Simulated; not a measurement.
# LaCuGa3, PBE: a self-consistent calculation at fixed positions

Program: an electronic-structure code (development build), plane waves with its own PAW datasets. The cell is a slab in vacuum. It was generated, and needn't be a real material.

## Input

Lengths are in Å, energies in eV and positions fractional. Keys for the starting density, mixing and convergence are left out.

```yaml
crystal:
  lattice:
    - [4.379497, 0.0, 0.0]
    - [2.213035, 5.806655, 0.0]
    - [0.0, 0.0, 13.679928]
  atoms:
    - { symbol: La, position: [0.090218, 0.831206, 0.092371] }
    - { symbol: Cu, position: [0.431859, 0.155152, 0.211461] }
    - { symbol: Ga, position: [0.379016, 0.250223, 0.023582] }
    - { symbol: Ga, position: [0.795606, 0.403752, 0.163175] }
    - { symbol: Ga, position: [0.609113, 0.764861, 0.273469] }
kpoints:
  mp_grid: { grid: [5, 3, 1], shift: [0.5, 0.5, 0.0] }
magnetization:
  spin_polarized: false
scf:
  occupations: { method: fermi_dirac }
  lower_state_search: "off"
hamiltonian:
  pseudopotentials: { kind: paw }
  xc: pbe
basis:
  ecutwfc: 420
```

## Result

- Free energy: -24222.8714 eV per cell, -4844.5743 eV per atom (its zero depends on the PAW datasets)
- Energy extrapolated to zero smearing: -24222.7857 eV per cell
- Valence electrons: 69
- k-points at the start of the run: 8
- Spin: not polarised

Electrons near each atom are the smooth valence density's integral over a sphere (radii in Å: La 1.40, Cu 1.40, Ga 1.40). The spheres may overlap, only waves up to 11 Å⁻¹ are summed, and the values aren't ionic charges.

| Atom | Electrons |
|---|---|
| La 1 | 8.10 |
| Cu 2 | 18.35 |
| Ga 3 | 11.73 |
| Ga 4 | 11.88 |
| Ga 5 | 11.80 |

Long-wave Fourier components of the smooth valence density, as its integral over the cell times exp(-iG·r), in electrons:

| h k l | d, Å | Re | Im |
|---|---|---|---|
| 0 0 1 | 13.680 | 30.4 | -49.2 |
| 0 0 2 | 6.840 | -18.0 | -27.0 |
| 0 1 0 | 5.807 | 5.29 | -14.4 |
| 0 1 1 | 5.345 | -5.94 | -18.8 |
| 0 1 -1 | 5.345 | 6.66 | -9.68 |
| 0 0 3 | 4.560 | -8.87 | 10.2 |
| 0 1 2 | 4.427 | -16.7 | -2.49 |
| 0 1 -2 | 4.427 | 8.85 | -4.22 |
| 1 1 0 | 4.103 | -19.9 | 1.44 |
| 1 0 0 | 4.092 | -22.5 | -0.44 |
| 1 1 1 | 3.930 | -8.35 | 23.5 |
| 1 1 -1 | 3.930 | 1.40 | -8.41 |
| 1 0 1 | 3.921 | 1.35 | 11.1 |
| 1 0 -1 | 3.921 | -9.95 | -24.9 |

This state isn't known to be the ground state.
